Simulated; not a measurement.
# AsH3, r2SCAN: a self-consistent calculation at fixed positions

Program: an electronic-structure code (development build), plane waves with its own PAW datasets. The system is an isolated atom, molecule or cluster in a periodic box.

## Input

Lengths are in Å, energies in eV and positions fractional. Keys for the starting density, mixing and convergence are left out.

```yaml
crystal:
  lattice:
    - [10.496549, 0.0, 0.0]
    - [0.0, 11.184029, 0.0]
    - [0.0, 0.0, 10.468048]
  atoms:
    - { symbol: As, position: [0.467207631, 0.492754226, 0.427424411] }
    - { symbol: H, position: [0.426263836, 0.500921555, 0.572575589] }
    - { symbol: H, position: [0.573736164, 0.400061471, 0.459095429] }
    - { symbol: H, position: [0.549192139, 0.599938529, 0.43084666] }
kpoints:
  mp_grid: { grid: [1, 1, 1], shift: [0.0, 0.0, 0.0] }
magnetization:
  spin_polarized: false
scf:
  occupations: { method: fermi_dirac, width: 0.0471 }
  lower_state_search: "off"
hamiltonian:
  pseudopotentials: { kind: paw }
  xc: r2scan
basis:
  ecutwfc: 500
```

## Result

- Free energy: -4911.9072 eV per cell, -1227.9768 eV per atom (its zero depends on the PAW datasets)
- Energy extrapolated to zero smearing: -4911.9072 eV per cell
- Valence electrons: 18
- k-points at the start of the run: 1
- Spin: not polarised

Electrons near each atom are the smooth valence density's integral over a sphere (radii in Å: As 1.40, H 0.66). The spheres may overlap, only waves up to 11 Å⁻¹ are summed, and the values aren't ionic charges.

| Atom | Electrons |
|---|---|
| As 1 | 14.42 |
| H 2 | 0.66 |
| H 3 | 0.67 |
| H 4 | 0.73 |

Long-wave Fourier components of the smooth valence density, as its integral over the cell times exp(-iG·r), in electrons:

| h k l | d, Å | Re | Im |
|---|---|---|---|
| 0 1 0 | 11.184 | -17.0 | -0.67 |
| 1 0 0 | 10.496 | -16.7 | -2.68 |
| 0 0 1 | 10.468 | -15.6 | -6.58 |
| 1 1 0 | 7.654 | 15.8 | 3.32 |
| 1 -1 0 | 7.654 | 15.9 | 2.13 |
| 0 1 1 | 7.643 | 14.5 | 6.85 |
| 0 1 -1 | 7.643 | 15.0 | -5.64 |
| 1 0 1 | 7.412 | 13.6 | 8.45 |
| 1 0 -1 | 7.412 | 15.4 | -3.93 |
| 1 1 1 | 6.178 | -12.6 | -8.65 |
| 1 1 -1 | 6.178 | -14.8 | 2.97 |
| 1 -1 1 | 6.178 | -13.1 | -7.73 |
| 1 -1 -1 | 6.178 | -14.5 | 4.19 |
| 0 2 0 | 5.592 | 14.6 | 1.21 |

This state isn't known to be the ground state.
